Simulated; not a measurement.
# HgSr, r2SCAN: a self-consistent calculation at fixed positions

Program: an electronic-structure code (development build), plane waves with its own PAW datasets. The cell matches entry 1523313 of the Crystallography Open Database, at 0.985 times its volume per atom.

## Input

Lengths are in Å, energies in eV and positions fractional. Keys for the starting density, mixing and convergence are left out.

```yaml
crystal:
  lattice:
    - [3.93471235, 0.0, 0.0]
    - [0.0, 3.93471235, 0.0]
    - [0.0, 0.0, 3.93471235]
  atoms:
    - { symbol: Hg, position: [0.0, 0.0, 0.0] }
    - { symbol: Sr, position: [0.5, 0.5, 0.5] }
kpoints:
  mp_grid: { grid: [5, 5, 5], shift: [0.0, 0.0, 0.0] }
magnetization:
  spin_polarized: false
scf:
  occupations: { method: fermi_dirac, width: 0.1333 }
  lower_state_search: "off"
hamiltonian:
  pseudopotentials: { kind: paw }
  xc: r2scan
basis:
  ecutwfc: 500
```

## Result

- Free energy: -17384.1732 eV per cell, -8692.0866 eV per atom (its zero depends on the PAW datasets)
- Energy extrapolated to zero smearing: -17384.1392 eV per cell
- Valence electrons: 30
- k-points at the start of the run: 10
- Spin: not polarised

Electrons near each atom are the smooth valence density's integral over a sphere (radii in Å: Hg 1.40, Sr 1.40). The spheres may overlap, only waves up to 11 Å⁻¹ are summed, and the values aren't ionic charges.

| Atom | Electrons |
|---|---|
| Hg 1 | 18.62 |
| Sr 2 | 8.02 |

Long-wave Fourier components of the smooth valence density, as its integral over the cell times exp(-iG·r), in electrons:

| h k l | d, Å | Re | Im |
|---|---|---|---|
| 0 0 1 | 3.935 | 9.09 | 0.00 |
| 0 1 0 | 3.935 | 9.09 | 0.00 |
| 1 0 0 | 3.935 | 9.09 | 0.00 |
| 0 1 1 | 2.782 | 15.8 | 0.00 |
| 0 1 -1 | 2.782 | 15.8 | 0.00 |
| 1 0 1 | 2.782 | 15.8 | 0.00 |
| 1 0 -1 | 2.782 | 15.8 | 0.00 |
| 1 1 0 | 2.782 | 15.8 | 0.00 |
| 1 -1 0 | 2.782 | 15.8 | 0.00 |
| 1 1 1 | 2.272 | 6.10 | 0.00 |
| 1 1 -1 | 2.272 | 6.10 | 0.00 |
| 1 -1 1 | 2.272 | 6.10 | 0.00 |
| 1 -1 -1 | 2.272 | 6.10 | 0.00 |
| 0 0 2 | 1.967 | 9.76 | 0.00 |

This state isn't known to be the ground state.
